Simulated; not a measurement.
# NbCrF6Au, PBE: a self-consistent calculation at fixed positions

Program: an electronic-structure code (development build), plane waves with its own PAW datasets. The cell is a crystal's, with a point defect. It was generated, and needn't be a real material.

## Input

Lengths are in Å, energies in eV and positions fractional. Keys for the starting density, mixing and convergence are left out.

```yaml
crystal:
  lattice:
    - [0.002245, 6.025564, 0.014961]
    - [6.165492, 0.002245, 0.02065]
    - [3.068115, 3.002491, -4.606021]
  atoms:
    - { symbol: Nb, position: [0.002218, 0.001614, 0.991153] }
    - { symbol: Cr, position: [0.506363, 0.501467, 0.000374] }
    - { symbol: F, position: [0.242096, 0.246219, 0.998019] }
    - { symbol: F, position: [0.243249, 0.7596, 0.992295] }
    - { symbol: F, position: [0.751889, 0.76822, 0.99784] }
    - { symbol: F, position: [0.750175, 0.249988, 8.5e-05] }
    - { symbol: F, position: [0.209637, 0.213363, 0.576246] }
    - { symbol: F, position: [0.789662, 0.780508, 0.429535] }
    - { symbol: Au, position: [0.154698, 0.664715, 0.533952] }
kpoints:
  mp_grid: { grid: [4, 4, 4], shift: [0.5, 0.0, 0.5] }
magnetization:
  spin_polarized: false
scf:
  occupations: { method: fermi_dirac }
  lower_state_search: "off"
hamiltonian:
  pseudopotentials: { kind: paw }
  xc: pbe
basis:
  ecutwfc: 420
```

## Result

- Free energy: -25927.6127 eV per cell, -2880.8459 eV per atom (its zero depends on the PAW datasets)
- Energy extrapolated to zero smearing: -25927.3910 eV per cell
- Valence electrons: 88
- k-points at the start of the run: 32
- Spin: not polarised

Electrons near each atom are the smooth valence density's integral over a sphere (radii in Å: Nb 1.40, Cr 1.40, F 0.96, Au 1.40). The spheres may overlap, only waves up to 11 Å⁻¹ are summed, and the values aren't ionic charges.

| Atom | Electrons |
|---|---|
| Nb 1 | 11.35 |
| Cr 2 | 12.64 |
| F 3 | 6.66 |
| F 4 | 6.66 |
| F 5 | 6.67 |
| F 6 | 6.67 |
| F 7 | 6.70 |
| F 8 | 6.66 |
| Au 9 | 17.61 |

Long-wave Fourier components of the smooth valence density, as its integral over the cell times exp(-iG·r), in electrons:

| h k l | d, Å | Re | Im |
|---|---|---|---|
| 0 1 0 | 5.146 | -6.14 | 13.8 |
| 0 1 1 | 5.114 | 7.18 | -14.6 |
| 1 0 0 | 5.060 | 10.8 | -12.8 |
| 1 0 1 | 5.037 | -4.30 | 15.6 |
| 0 0 1 | 4.624 | 19.5 | 4.41 |
| 1 1 1 | 4.311 | 23.2 | -11.7 |
| 1 -1 0 | 4.308 | 17.3 | -1.37 |
| 1 1 0 | 3.166 | 11.7 | 10.5 |
| 1 -1 1 | 3.154 | 18.4 | -1.42 |
| 1 -1 -1 | 3.150 | 18.4 | 2.89 |
| 1 1 2 | 3.140 | 15.7 | 8.61 |
| 0 2 1 | 3.083 | 13.1 | 10.6 |
| 2 0 1 | 3.013 | 11.5 | 7.84 |
| 0 1 -1 | 2.765 | -0.59 | -8.66 |

This state isn't known to be the ground state.
